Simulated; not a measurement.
# Ba2V2F8, r2SCAN: a self-consistent calculation at fixed positions

Program: an electronic-structure code (development build), plane waves with its own PAW datasets. The cell is a known structure type with other elements put in, at an estimated volume. It was generated, and needn't be a real material.

## Input

Lengths are in Å, energies in eV and positions fractional. Keys for the starting density, mixing and convergence are left out.

```yaml
crystal:
  lattice:
    - [4.06584691, 0.0, 0.0]
    - [2.03292345, -7.14898045, 0.0]
    - [0.0, 0.0, -5.73342438]
  atoms:
    - { symbol: Ba, position: [0.85166, 0.29668, 0.4658] }
    - { symbol: Ba, position: [0.14834, 0.70332, 0.9658] }
    - { symbol: V, position: [0.41447, 0.17106, 0.0] }
    - { symbol: V, position: [0.58553, 0.82894, 0.5] }
    - { symbol: F, position: [0.3045, 0.391, 0.1955] }
    - { symbol: F, position: [0.6955, 0.609, 0.6955] }
    - { symbol: F, position: [0.3347, 0.3306, 0.735] }
    - { symbol: F, position: [0.6653, 0.6694, 0.235] }
    - { symbol: F, position: [0.4755, 0.049, 0.3108] }
    - { symbol: F, position: [0.5245, 0.951, 0.8108] }
    - { symbol: F, position: [0.9211, 0.1578, 0.0092] }
    - { symbol: F, position: [0.0789, 0.8422, 0.5092] }
kpoints:
  mp_grid: { grid: [5, 3, 3], shift: [0.0, 0.0, 0.0] }
magnetization:
  spin_polarized: false
scf:
  occupations: { method: fermi_dirac }
  lower_state_search: "off"
hamiltonian:
  pseudopotentials: { kind: paw }
  xc: r2scan
basis:
  ecutwfc: 500
```

## Result

- Free energy: -24255.7487 eV per cell, -2021.3124 eV per atom (its zero depends on the PAW datasets)
- Energy extrapolated to zero smearing: -24255.4841 eV per cell
- Valence electrons: 102
- k-points at the start of the run: 16
- Spin: not polarised

Electrons near each atom are the smooth valence density's integral over a sphere (radii in Å: Ba 1.40, V 1.40, F 0.96). The spheres may overlap, only waves up to 11 Å⁻¹ are summed, and the values aren't ionic charges.

| Atom | Electrons |
|---|---|
| Ba 1 | 7.38 |
| Ba 2 | 7.38 |
| V 3 | 13.08 |
| V 4 | 13.08 |
| F 5 | 6.80 |
| F 6 | 6.80 |
| F 7 | 6.80 |
| F 8 | 6.80 |
| F 9 | 6.82 |
| F 10 | 6.82 |
| F 11 | 6.77 |
| F 12 | 6.77 |

Long-wave Fourier components of the smooth valence density, as its integral over the cell times exp(-iG·r), in electrons:

| h k l | d, Å | Re | Im |
|---|---|---|---|
| 0 1 0 | 7.149 | 9.85 | 0.00 |
| 0 1 1 | 4.473 | -3.10 | -18.1 |
| 0 1 -1 | 4.473 | 3.10 | -18.1 |
| 1 0 0 | 3.911 | -22.4 | 0.00 |
| 1 1 0 | 3.911 | -22.4 | 0.00 |
| 0 2 0 | 3.575 | -16.8 | 0.00 |
| 1 0 1 | 3.231 | -0.31 | -11.8 |
| 1 0 -1 | 3.231 | 0.31 | -11.8 |
| 1 1 1 | 3.231 | 0.31 | 11.8 |
| 1 1 -1 | 3.231 | -0.31 | 11.8 |
| 1 2 0 | 3.093 | 5.63 | 0.00 |
| 1 -1 0 | 3.093 | 5.63 | 0.00 |
| 0 2 1 | 3.033 | -4.87 | -23.0 |
| 0 2 -1 | 3.033 | 4.87 | -23.0 |

This state isn't known to be the ground state.
